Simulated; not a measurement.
# HgIn2S4, a composed functional: a self-consistent calculation at fixed positions

Program: an electronic-structure code (development build), plane waves with its own PAW datasets. The cell is a known structure type with other elements put in, at an estimated volume. It was generated, and needn't be a real material.

## Input

Lengths are in Å, energies in eV and positions fractional. Keys for the starting density, mixing and convergence are left out.

```yaml
crystal:
  lattice:
    - [0.0, 5.663062, 0.0]
    - [5.663062, 0.0, 0.0]
    - [2.831531, 2.831531, -5.261244]
  atoms:
    - { symbol: Hg, position: [0.0, 0.0, 0.0] }
    - { symbol: In, position: [0.5, 0.5, 0.0] }
    - { symbol: In, position: [0.75, 0.25, 0.5] }
    - { symbol: S, position: [0.4049, 0.4092, 0.7252] }
    - { symbol: S, position: [0.5908, 0.1301, 0.2748] }
    - { symbol: S, position: [0.8699, 0.8656, 0.7252] }
    - { symbol: S, position: [0.1344, 0.5951, 0.2748] }
kpoints:
  mp_grid: { grid: [2, 2, 2], shift: [0, 0, 0] }
magnetization:
  spin_polarized: false
scf:
  occupations: { method: methfessel_paxton, width: 0.031 }
hamiltonian:
  pseudopotentials: { kind: paw }
  xc: { exchange: pbe, correlation: pbe, exx: { coeff: 0.194 } }
basis:
  ecutwfc: 420
```

## Result

The hybrid ran on the mesh above. Its free energy and density were then corrected to a 4×4×4 mesh, by adding the change that a PBE run showed between the two meshes.

- Free energy: -28627.5163 eV per cell, -4089.6452 eV per atom (its zero depends on the PAW datasets)
- Valence electrons: 70
- k-points at the start of the run: 4
- Spin: not polarised

Electrons near each atom are the smooth valence density's integral over a sphere (radii in Å: Hg 1.40, In 1.40, S 1.32). The spheres may overlap, only waves up to 11 Å⁻¹ are summed, and the values aren't ionic charges.

| Atom | Electrons |
|---|---|
| Hg 1 | 18.53 |
| In 2 | 11.83 |
| In 3 | 11.83 |
| S 4 | 5.47 |
| S 5 | 5.47 |
| S 6 | 5.47 |
| S 7 | 5.47 |

Long-wave Fourier components of the smooth valence density, as the integral over the cell of the density times exp(-iG·r), in electrons:

| h k l | d, Å | Re | Im |
|---|---|---|---|
| 0 0 1 | 5.261 | 13.9 | 0.00 |
| 0 1 0 | 4.987 | 4.84 | -10.0 |
| 0 1 1 | 4.987 | 4.84 | 10.0 |
| 1 0 0 | 4.987 | 4.84 | 10.0 |
| 1 0 1 | 4.987 | 4.84 | -10.0 |
| 1 1 1 | 4.004 | 15.2 | 0.00 |
| 1 -1 0 | 4.004 | 15.2 | 0.00 |
| 1 1 0 | 3.186 | 28.9 | 11.5 |
| 1 1 2 | 3.186 | 28.9 | -11.5 |
| 1 -1 1 | 3.186 | 28.9 | 11.5 |
| 1 -1 -1 | 3.186 | 28.9 | -11.5 |
| 0 1 2 | 2.982 | 6.07 | -7.42 |
| 0 1 -1 | 2.982 | 6.07 | 7.42 |
| 1 0 2 | 2.982 | 6.07 | 7.42 |

This state isn't known to be the ground state.
